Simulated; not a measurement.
# RbH, HSE06: a self-consistent calculation at fixed positions

Program: an electronic-structure code (development build), plane waves with its own PAW datasets. The cell matches entry 4106785 of the Crystallography Open Database, at 0.969 times its volume per atom.

## Input

Lengths are in Å, energies in eV and positions fractional. Keys for the starting density, mixing and convergence are left out.

```yaml
crystal:
  lattice:
    - [0.0, 2.98109703, 2.98109703]
    - [2.98109703, 0.0, 2.98109703]
    - [2.98109703, 2.98109703, 0.0]
  atoms:
    - { symbol: Rb, position: [0.0, 0.0, 0.0] }
    - { symbol: H, position: [0.5, 0.5, 0.5] }
kpoints:
  mp_grid: { grid: [2, 2, 2], shift: [0, 0, 0] }
magnetization:
  spin_polarized: false
scf:
  occupations: { method: fermi_dirac, width: 0.0111 }
hamiltonian:
  pseudopotentials: { kind: paw }
  xc: hse06
basis:
  ecutwfc: 420
```

## Result

The hybrid ran on the mesh above. Its free energy and density were then corrected to a 5×5×5 mesh, by adding the change that a PBE run showed between the two meshes.

- Free energy: -3286.0933 eV per cell, -1643.0467 eV per atom (its zero depends on the PAW datasets)
- Valence electrons: 10
- k-points at the start of the run: 3
- Spin: not polarised

Electrons near each atom are the smooth valence density's integral over a sphere (radii in Å: Rb 1.40, H 0.66). The spheres may overlap, only waves up to 11 Å⁻¹ are summed, and the values aren't ionic charges.

| Atom | Electrons |
|---|---|
| Rb 1 | 7.46 |
| H 2 | 0.60 |

Long-wave Fourier components of the smooth valence density, as its integral over the cell times exp(-iG·r), in electrons:

| h k l | d, Å | Re | Im |
|---|---|---|---|
| 0 0 1 | 3.442 | 3.93 | 0.00 |
| 0 1 0 | 3.442 | 3.93 | 0.00 |
| 1 0 0 | 3.442 | 3.93 | 0.00 |
| 1 1 1 | 3.442 | 3.93 | 0.00 |
| 0 1 1 | 2.981 | 5.02 | 0.00 |
| 1 0 1 | 2.981 | 5.02 | 0.00 |
| 1 1 0 | 2.981 | 5.02 | 0.00 |
| 0 1 -1 | 2.108 | 2.62 | 0.00 |
| 1 0 -1 | 2.108 | 2.62 | 0.00 |
| 1 1 2 | 2.108 | 2.62 | 0.00 |
| 1 -1 0 | 2.108 | 2.62 | 0.00 |
| 1 2 1 | 2.108 | 2.62 | 0.00 |
| 2 1 1 | 2.108 | 2.62 | 0.00 |
| 0 1 2 | 1.798 | 0.92 | 0.00 |

This state isn't known to be the ground state.
